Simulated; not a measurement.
# Tl2S4Cr2, r2SCAN +U: a self-consistent calculation at fixed positions

Program: an electronic-structure code (development build), plane waves with its own PAW datasets. The cell matches entry 1530653 of the Crystallography Open Database, at 0.977 times its volume per atom.

## Input

Lengths are in Å, energies in eV and positions fractional. Keys for the starting density, mixing and convergence are left out.

```yaml
crystal:
  lattice:
    - [0.0, 2.02650618, 14.49777441]
    - [-1.75501035, -1.01326301, 14.49777441]
    - [1.75501035, -1.01326301, 14.49777441]
  atoms:
    - { symbol: Tl, position: [0.08335, 0.08335, 0.08335] }
    - { symbol: Tl, position: [0.58335, 0.58335, 0.58335] }
    - { symbol: S, position: [0.195, 0.195, 0.195] }
    - { symbol: S, position: [0.695, 0.695, 0.695] }
    - { symbol: Cr, position: [0.0, 0.0, 0.0] }
    - { symbol: Cr, position: [0.5, 0.5, 0.5] }
    - { symbol: S, position: [0.305, 0.305, 0.305] }
    - { symbol: S, position: [0.805, 0.805, 0.805] }
kpoints:
  mp_grid: { grid: [6, 6, 6], shift: [0.5, 0.5, 0.5] }
magnetization:
  spin_polarized: true
scf:
  occupations: { method: fermi_dirac }
hamiltonian:
  pseudopotentials: { kind: paw }
  xc: r2scan
  hubbard:
    projectors: all-electron-ortho-atomic
    sites: [{ species: Cr, l: d, u_eff: 3.63 }]
basis:
  ecutwfc: 500
```

## Result

- Free energy: -33308.1669 eV per cell, -4163.5209 eV per atom (its zero depends on the PAW datasets)
- Energy extrapolated to zero smearing: -33308.1601 eV per cell
- Valence electrons: 78
- k-points at the start of the run: 28
- Spin: collinear
- Total spin moment of the cell: about 6.0 μB

Electrons near each atom are the smooth valence density's integral over a sphere (radii in Å: Tl 1.40, S 1.32, Cr 1.40). The spheres may overlap, only waves up to 11 Å⁻¹ are summed, and the values aren't ionic charges. The spin moments are the program's own, from other spheres that don't overlap.

| Atom | Electrons | Spin moment, μB |
|---|---|---|
| Tl 1 | 11.20 | -0.01 |
| Tl 2 | 11.20 | -0.01 |
| S 3 | 5.51 | -0.13 |
| S 4 | 5.51 | -0.13 |
| Cr 5 | 13.52 | 2.94 |
| Cr 6 | 13.52 | 2.94 |
| S 7 | 5.52 | -0.13 |
| S 8 | 5.52 | -0.13 |

Long-wave Fourier components of the smooth valence density, as the integral over the cell of the density times exp(-iG·r), in electrons:

| h k l | d, Å | Re | Im |
|---|---|---|---|
| 2 2 2 | 7.249 | 13.0 | 0.02 |
| 4 4 4 | 3.624 | 29.6 | -0.03 |
| 1 1 0 | 3.010 | 17.3 | -12.1 |
| 1 0 1 | 3.010 | 17.3 | -12.1 |
| 0 1 1 | 3.010 | 17.3 | -12.1 |
| 1 2 1 | 2.928 | 13.6 | -11.7 |
| 1 1 2 | 2.928 | 13.6 | -11.7 |
| 2 1 1 | 2.928 | 13.6 | -11.7 |
| 3 3 2 | 2.653 | 3.34 | 10.5 |
| 2 3 3 | 2.653 | 3.34 | 10.5 |
| 3 2 3 | 2.653 | 3.34 | 10.5 |
| 3 4 3 | 2.492 | 28.6 | 9.62 |
| 4 3 3 | 2.492 | 28.6 | 9.62 |
| 3 3 4 | 2.492 | 28.6 | 9.62 |

This state isn't known to be the ground state.
